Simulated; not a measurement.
# CuKRb2F6, PBE: a self-consistent calculation at fixed positions

Program: an electronic-structure code (development build), plane waves with its own PAW datasets. The cell is a known structure type with other elements put in, at an estimated volume. It was generated, and needn't be a real material.

## Input

Lengths are in Å, energies in eV and positions fractional. Keys for the starting density, mixing and convergence are left out.

```yaml
crystal:
  lattice:
    - [0.0, 4.458887, 4.458887]
    - [4.458887, 0.0, 4.458887]
    - [4.458887, 4.458887, 0.0]
  atoms:
    - { symbol: Cu, position: [0.0, 0.0, 0.0] }
    - { symbol: K, position: [0.5, 0.5, 0.5] }
    - { symbol: Rb, position: [0.25, 0.25, 0.25] }
    - { symbol: Rb, position: [0.75, 0.75, 0.75] }
    - { symbol: F, position: [0.773, 0.227, 0.227] }
    - { symbol: F, position: [0.227, 0.773, 0.227] }
    - { symbol: F, position: [0.227, 0.773, 0.773] }
    - { symbol: F, position: [0.773, 0.227, 0.773] }
    - { symbol: F, position: [0.227, 0.227, 0.773] }
    - { symbol: F, position: [0.773, 0.773, 0.227] }
kpoints:
  mp_grid: { grid: [4, 4, 4], shift: [0.0, 0.0, 0.0] }
magnetization:
  spin_polarized: true
  magnetic_field: -54.02
scf:
  occupations: { method: fermi_dirac }
hamiltonian:
  pseudopotentials: { kind: paw }
  xc: pbe
basis:
  ecutwfc: 420
```

## Result

- Free energy: -19553.8340 eV per cell, -1955.3834 eV per atom (its zero depends on the PAW datasets)
- Energy extrapolated to zero smearing: -19553.8314 eV per cell
- Valence electrons: 88
- k-points at the start of the run: 8
- Spin: collinear
- Total spin moment of the cell: about -2.0 μB

Electrons near each atom are the smooth valence density's integral over a sphere (radii in Å: Cu 1.40, K 1.40, Rb 1.40, F 0.96). The spheres may overlap, only waves up to 11 Å⁻¹ are summed, and the values aren't ionic charges. The spin moments are the program's own, from other spheres that don't overlap.

| Atom | Electrons | Spin moment, μB |
|---|---|---|
| Cu 1 | 18.54 | -1.05 |
| K 2 | 7.95 | -0.02 |
| Rb 3 | 7.43 | 0.00 |
| Rb 4 | 7.43 | 0.00 |
| F 5 | 6.65 | -0.15 |
| F 6 | 6.65 | -0.15 |
| F 7 | 6.65 | -0.15 |
| F 8 | 6.65 | -0.15 |
| F 9 | 6.65 | -0.15 |
| F 10 | 6.65 | -0.15 |

Long-wave Fourier components of the smooth valence density, as its integral over the cell times exp(-iG·r), in electrons:

| h k l | d, Å | Re | Im |
|---|---|---|---|
| 0 1 0 | 5.149 | 15.4 | 0.00 |
| 1 0 0 | 5.149 | 15.4 | 0.00 |
| 1 1 1 | 5.149 | 15.4 | 0.00 |
| 0 0 1 | 5.149 | 15.4 | 0.00 |
| 0 1 1 | 4.459 | 24.1 | 0.00 |
| 1 0 1 | 4.459 | 24.1 | 0.00 |
| 1 1 0 | 4.459 | 24.1 | 0.00 |
| 1 -1 0 | 3.153 | 18.3 | 0.00 |
| 1 2 1 | 3.153 | 18.3 | 0.00 |
| 2 1 1 | 3.153 | 18.3 | 0.00 |
| 0 1 -1 | 3.153 | 18.3 | 0.00 |
| 1 0 -1 | 3.153 | 18.3 | 0.00 |
| 1 1 2 | 3.153 | 18.3 | 0.00 |
| 1 -1 1 | 2.689 | 7.60 | 0.00 |

This state isn't known to be the ground state.
